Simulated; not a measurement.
# Al2, PBE: a self-consistent calculation at fixed positions

Program: an electronic-structure code (development build), plane waves with its own PAW datasets. The cell is a known structure type with other elements put in, then strained and with its atoms displaced. It was generated, and needn't be a real material.

## Input

Lengths are in Å, energies in eV and positions fractional. Keys for the starting density, mixing and convergence are left out.

```yaml
crystal:
  lattice:
    - [2.531902, -0.02299, -0.017232]
    - [-1.285861, 2.185002, 0.01482]
    - [-0.027809, 0.011562, 4.074549]
  atoms:
    - { symbol: Al, position: [0.339195, 0.691336, 0.225623] }
    - { symbol: Al, position: [0.646556, 0.345837, 0.747624] }
kpoints:
  mp_grid: { grid: [8, 8, 5], shift: [0.0, 0.5, 0.0] }
magnetization:
  spin_polarized: false
scf:
  occupations: { method: cold, width: 0.1572 }
  lower_state_search: "off"
hamiltonian:
  pseudopotentials: { kind: paw }
  xc: pbe
basis:
  ecutwfc: 420
```

## Result

- Free energy: -1073.1885 eV per cell, -536.5943 eV per atom (its zero depends on the PAW datasets)
- Energy extrapolated to zero smearing: -1073.1879 eV per cell
- Valence electrons: 6
- k-points at the start of the run: 160
- Spin: not polarised

Electrons near each atom are the smooth valence density's integral over a sphere (radii in Å: Al 1.40). The spheres may overlap, only waves up to 11 Å⁻¹ are summed, and the values aren't ionic charges.

| Atom | Electrons |
|---|---|
| Al 1 | 3.10 |
| Al 2 | 3.10 |

Long-wave Fourier components of the smooth valence density, as its integral over the cell times exp(-iG·r), in electrons:

| h k l | d, Å | Re | Im |
|---|---|---|---|
| 0 0 1 | 4.074 | 0.20 | 0.02 |
| 0 1 0 | 2.173 | 0.04 | -0.01 |
| 1 0 0 | 2.170 | 0.05 | 0.00 |
| 0 0 2 | 2.037 | 0.25 | 0.04 |
| 1 -1 -1 | 1.951 | 0.30 | 0.02 |
| 1 -1 1 | 1.927 | -0.31 | -0.08 |
| 1 0 -1 | 1.923 | -0.29 | 0.01 |
| 0 1 1 | 1.922 | -0.32 | 0.01 |
| 0 1 -1 | 1.913 | 0.32 | -0.07 |
| 1 0 1 | 1.909 | 0.30 | 0.04 |
| 1 -1 -2 | 1.507 | -0.08 | 0.00 |
| 1 0 -2 | 1.492 | -0.17 | 0.02 |
| 0 1 2 | 1.490 | -0.15 | -0.01 |
| 1 -1 2 | 1.486 | -0.14 | -0.05 |

This state isn't known to be the ground state.
